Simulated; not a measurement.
# P2Fe2Se6, HSE06: a self-consistent calculation at fixed positions

Program: an electronic-structure code (development build), plane waves with its own PAW datasets. The cell is a known structure type with other elements put in, at an estimated volume. It was generated, and needn't be a real material.

## Input

Lengths are in Å, energies in eV and positions fractional. Keys for the starting density, mixing and convergence are left out.

```yaml
crystal:
  lattice:
    - [6.191449, 0.0, 0.0]
    - [3.095725, -5.363001, 0.0]
    - [2.089411, 0.0, -6.749817]
  atoms:
    - { symbol: P, position: [0.0571, 0.0, 0.8292] }
    - { symbol: P, position: [0.9429, 0.0, 0.1708] }
    - { symbol: Fe, position: [0.3328, 0.3344, 0.0] }
    - { symbol: Fe, position: [0.6672, 0.6656, 0.0] }
    - { symbol: Se, position: [0.7508, 0.0, 0.7526] }
    - { symbol: Se, position: [0.2492, 0.0, 0.2474] }
    - { symbol: Se, position: [0.414, 0.6682, 0.7521] }
    - { symbol: Se, position: [0.9178, 0.6682, 0.2479] }
    - { symbol: Se, position: [0.586, 0.3318, 0.2479] }
    - { symbol: Se, position: [0.0822, 0.3318, 0.7521] }
kpoints:
  mp_grid: { grid: [2, 2, 2], shift: [0, 0, 0] }
magnetization:
  spin_polarized: false
scf:
  occupations: { method: fermi_dirac, width: 0.0651 }
hamiltonian:
  pseudopotentials: { kind: paw }
  xc: hse06
basis:
  ecutwfc: 420
```

## Result

The hybrid ran on the mesh above. Its free energy and density were then corrected to a 4×4×3 mesh, by adding the change that a PBE run showed between the two meshes.

- Free energy: -43293.4324 eV per cell, -4329.3432 eV per atom (its zero depends on the PAW datasets)
- Valence electrons: 138
- k-points at the start of the run: 6
- Spin: not polarised

Electrons near each atom are the smooth valence density's integral over a sphere (radii in Å: P 1.39, Fe 1.40, Se 1.40). The spheres may overlap, only waves up to 11 Å⁻¹ are summed, and the values aren't ionic charges.

| Atom | Electrons |
|---|---|
| P 1 | 5.37 |
| P 2 | 5.37 |
| Fe 3 | 15.23 |
| Fe 4 | 15.23 |
| Se 5 | 15.17 |
| Se 6 | 15.17 |
| Se 7 | 15.17 |
| Se 8 | 15.17 |
| Se 9 | 15.17 |
| Se 10 | 15.17 |

Long-wave Fourier components of the smooth valence density, as the integral over the cell of the density times exp(-iG·r), in electrons:

| h k l | d, Å | Re | Im |
|---|---|---|---|
| 0 0 1 | 6.750 | 34.6 | 0.00 |
| 0 1 0 | 5.363 | -6.92 | 0.00 |
| 1 0 0 | 5.179 | -7.14 | 0.00 |
| 1 1 0 | 5.179 | -7.14 | 0.00 |
| 1 0 1 | 4.745 | -8.61 | 0.00 |
| 1 1 1 | 4.745 | -8.61 | 0.00 |
| 0 1 1 | 4.199 | -10.5 | 0.00 |
| 0 1 -1 | 4.199 | -10.5 | 0.00 |
| 1 0 -1 | 3.675 | -12.0 | 0.00 |
| 1 1 -1 | 3.675 | -12.0 | 0.00 |
| 0 0 2 | 3.375 | -47.6 | 0.00 |
| 1 0 2 | 3.237 | -13.1 | 0.00 |
| 1 1 2 | 3.237 | -13.1 | 0.00 |
| 2 1 1 | 3.062 | 26.3 | 0.00 |

This state isn't known to be the ground state. Spin polarisation was switched off, and a magnetic state may lie much lower.
